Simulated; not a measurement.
# DyO6ReBa2, PBE: a self-consistent calculation at fixed positions

Program: an electronic-structure code (development build), plane waves with its own PAW datasets. The cell is strained, with displaced atoms. It was generated, and needn't be a real material.

## Input

Lengths are in Å, energies in eV and positions fractional. Keys for the starting density, mixing and convergence are left out.

```yaml
crystal:
  lattice:
    - [-0.004225, 4.266584, 4.361478]
    - [4.245318, 0.033153, 4.3241]
    - [4.230224, 4.214112, 0.048247]
  atoms:
    - { symbol: Dy, position: [0.49023, 0.49302, 0.506952] }
    - { symbol: O, position: [0.734698, 0.238892, 0.267493] }
    - { symbol: O, position: [0.238052, 0.746561, 0.264041] }
    - { symbol: O, position: [0.277966, 0.744647, 0.736165] }
    - { symbol: O, position: [0.745764, 0.255713, 0.732298] }
    - { symbol: O, position: [0.255359, 0.248433, 0.731936] }
    - { symbol: O, position: [0.754615, 0.74924, 0.224157] }
    - { symbol: Re, position: [0.982424, 0.993068, 0.006729] }
    - { symbol: Ba, position: [0.251618, 0.254197, 0.241638] }
    - { symbol: Ba, position: [0.762985, 0.755815, 0.73166] }
kpoints:
  mp_grid: { grid: [4, 4, 4], shift: [0.5, 0.5, 0.0] }
magnetization:
  spin_polarized: false
scf:
  occupations: { method: fermi_dirac }
  lower_state_search: "off"
hamiltonian:
  pseudopotentials: { kind: paw }
  xc: pbe
basis:
  ecutwfc: 420
```

## Result

- Free energy: -36781.6285 eV per cell, -3678.1629 eV per atom (its zero depends on the PAW datasets)
- Energy extrapolated to zero smearing: -36781.2742 eV per cell
- Valence electrons: 91
- k-points at the start of the run: 32
- Spin: not polarised

Electrons near each atom are the smooth valence density's integral over a sphere (radii in Å: Dy 1.40, O 0.95, Re 1.40, Ba 1.40). The spheres may overlap, only waves up to 11 Å⁻¹ are summed, and the values aren't ionic charges.

| Atom | Electrons |
|---|---|
| Dy 1 | 18.67 |
| O 2 | 5.63 |
| O 3 | 5.63 |
| O 4 | 5.64 |
| O 5 | 5.65 |
| O 6 | 5.62 |
| O 7 | 5.63 |
| Re 8 | 13.36 |
| Ba 9 | 7.35 |
| Ba 10 | 7.36 |

Long-wave Fourier components of the smooth valence density, as its integral over the cell times exp(-iG·r), in electrons:

| h k l | d, Å | Re | Im |
|---|---|---|---|
| 1 0 0 | 4.955 | -5.66 | 0.27 |
| 1 1 1 | 4.948 | -5.14 | 0.17 |
| 0 1 0 | 4.898 | -4.84 | -0.22 |
| 0 0 1 | 4.875 | -7.14 | 0.28 |
| 1 1 0 | 4.318 | 25.3 | 5.01 |
| 0 1 1 | 4.240 | 25.4 | 0.59 |
| 1 0 1 | 4.223 | 25.4 | 0.50 |
| 2 1 1 | 3.050 | 18.5 | 1.03 |
| 1 2 1 | 3.029 | 18.6 | 1.29 |
| 1 0 -1 | 3.021 | 18.7 | 3.82 |
| 1 -1 0 | 2.999 | 18.6 | 0.61 |
| 0 1 -1 | 2.989 | 18.4 | 2.92 |
| 1 1 2 | 2.985 | 18.2 | 3.14 |
| 2 2 1 | 2.609 | -2.36 | 0.00 |

This state isn't known to be the ground state.
